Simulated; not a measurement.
# Cu4Sb2, a composed functional: a self-consistent calculation at fixed positions

Program: an electronic-structure code (development build), plane waves with its own PAW datasets. The cell is strained, with displaced atoms. It was generated, and needn't be a real material.

## Input

Lengths are in Å, energies in eV and positions fractional. Keys for the starting density, mixing and convergence are left out.

```yaml
crystal:
  lattice:
    - [4.139032, 0.083011, -0.012319]
    - [0.083011, 3.942072, 0.095673]
    - [-0.018797, 0.145979, 6.15505]
  atoms:
    - { symbol: Cu, position: [0.963029, 0.00678, 0.978848] }
    - { symbol: Cu, position: [0.45958, 0.501429, 0.018745] }
    - { symbol: Cu, position: [0.988179, 0.543727, 0.277719] }
    - { symbol: Cu, position: [0.511063, 0.993509, 0.710592] }
    - { symbol: Sb, position: [0.971609, 0.46286, 0.734397] }
    - { symbol: Sb, position: [0.454154, 0.971447, 0.318887] }
kpoints:
  mp_grid: { grid: [3, 3, 2], shift: [0, 0, 0] }
magnetization:
  spin_polarized: false
scf:
  occupations: { method: fermi_dirac }
hamiltonian:
  pseudopotentials: { kind: paw }
  xc:
    exchange: pbe
    correlation: pbe
    exx: { coeff: 0.484, omega: 0.292 }
basis:
  ecutwfc: 420
```

## Result

The hybrid ran on the mesh above. Its free energy and density were then corrected to a 4×5×3 mesh, by adding the change that a PBE run showed between the two meshes.

- Free energy: -39479.0570 eV per cell, -6579.8428 eV per atom (its zero depends on the PAW datasets)
- Valence electrons: 106
- k-points at the start of the run: 10
- Spin: not polarised

Electrons near each atom are the smooth valence density's integral over a sphere (radii in Å: Cu 1.40, Sb 1.40). The spheres may overlap, only waves up to 11 Å⁻¹ are summed, and the values aren't ionic charges.

| Atom | Electrons |
|---|---|
| Cu 1 | 18.80 |
| Cu 2 | 18.64 |
| Cu 3 | 18.52 |
| Cu 4 | 18.63 |
| Sb 5 | 13.23 |
| Sb 6 | 13.16 |

Long-wave Fourier components of the smooth valence density, as its integral over the cell times exp(-iG·r), in electrons:

| h k l | d, Å | Re | Im |
|---|---|---|---|
| 0 0 1 | 6.150 | 21.0 | 1.13 |
| 1 0 0 | 4.136 | 0.35 | 0.84 |
| 0 1 0 | 3.936 | 0.70 | 3.95 |
| 1 0 -1 | 3.444 | 9.34 | 8.39 |
| 1 0 1 | 3.420 | -0.96 | -8.01 |
| 0 1 1 | 3.390 | 3.10 | 13.3 |
| 0 1 -1 | 3.245 | -11.5 | -17.2 |
| 0 0 2 | 3.075 | -12.9 | 3.53 |
| 1 1 0 | 2.912 | -16.0 | 2.24 |
| 1 -1 0 | 2.794 | -16.7 | 3.83 |
| 1 1 1 | 2.663 | 38.6 | 6.51 |
| 1 1 -1 | 2.602 | 33.5 | 7.65 |
| 1 -1 -1 | 2.583 | 42.9 | 8.99 |
| 1 -1 1 | 2.507 | 27.7 | 6.82 |

This state isn't known to be the ground state.
